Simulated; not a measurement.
# Li2Si2O7, PBE: a self-consistent calculation at fixed positions

Program: an electronic-structure code (development build), plane waves with its own PAW datasets. The cell is a known structure type with other elements put in, then strained and with its atoms displaced. It was generated, and needn't be a real material.

## Input

Lengths are in Å, energies in eV and positions fractional. Keys for the starting density, mixing and convergence are left out.

```yaml
crystal:
  lattice:
    - [3.178428, 4.212503, -0.019847]
    - [3.163138, -4.200813, -0.00449]
    - [1.058012, 0.010181, -4.466407]
  atoms:
    - { symbol: Li, position: [0.279028, 0.689309, 0.492565] }
    - { symbol: Li, position: [0.713456, 0.291118, 0.501154] }
    - { symbol: Si, position: [0.198736, 0.22334, 0.07834] }
    - { symbol: Si, position: [0.787988, 0.776801, 0.932163] }
    - { symbol: O, position: [0.995417, 0.9919, 0.97089] }
    - { symbol: O, position: [0.385642, 0.380905, 0.772941] }
    - { symbol: O, position: [0.58554, 0.591651, 0.237457] }
    - { symbol: O, position: [0.383029, 0.082848, 0.271534] }
    - { symbol: O, position: [0.907208, 0.58297, 0.740426] }
    - { symbol: O, position: [0.598097, 0.903653, 0.756397] }
    - { symbol: O, position: [0.083416, 0.380701, 0.279531] }
kpoints:
  mp_grid: { grid: [4, 4, 4], shift: [0.5, 0.5, 0.5] }
magnetization:
  spin_polarized: false
scf:
  occupations: { method: fermi_dirac }
  lower_state_search: "off"
hamiltonian:
  pseudopotentials: { kind: paw }
  xc: pbe
basis:
  ecutwfc: 420
```

## Result

- Free energy: -5650.6206 eV per cell, -513.6928 eV per atom (its zero depends on the PAW datasets)
- Energy extrapolated to zero smearing: -5650.4127 eV per cell
- Valence electrons: 56
- k-points at the start of the run: 32
- Spin: not polarised

Electrons near each atom are the smooth valence density's integral over a sphere (radii in Å: Li 1.40, Si 1.40, O 0.95). The spheres may overlap, only waves up to 11 Å⁻¹ are summed, and the values aren't ionic charges.

| Atom | Electrons |
|---|---|
| Li 1 | 3.20 |
| Li 2 | 3.19 |
| Si 3 | 8.35 |
| Si 4 | 8.69 |
| O 5 | 6.18 |
| O 6 | 5.67 |
| O 7 | 5.62 |
| O 8 | 5.59 |
| O 9 | 5.65 |
| O 10 | 5.64 |
| O 11 | 5.80 |

Long-wave Fourier components of the smooth valence density, as its integral over the cell times exp(-iG·r), in electrons:

| h k l | d, Å | Re | Im |
|---|---|---|---|
| 1 0 0 | 4.979 | -2.23 | -0.85 |
| 0 1 0 | 4.966 | -3.39 | -1.18 |
| 0 0 1 | 4.462 | 3.69 | 0.88 |
| 1 -1 0 | 4.207 | 8.24 | 0.54 |
| 1 0 1 | 3.693 | -2.10 | 1.71 |
| 0 1 1 | 3.678 | 0.04 | 1.66 |
| 1 1 0 | 3.083 | -9.01 | -1.14 |
| 1 -1 1 | 3.067 | 11.5 | -0.02 |
| 1 -1 -1 | 3.055 | 10.7 | 0.08 |
| 0 1 -1 | 3.049 | 11.2 | 0.37 |
| 1 0 -1 | 3.046 | 10.4 | -0.05 |
| 1 1 1 | 2.870 | -9.14 | -0.28 |
| 2 -1 0 | 2.555 | -0.98 | -0.81 |
| 1 -2 0 | 2.550 | 0.50 | 0.24 |

This state isn't known to be the ground state.
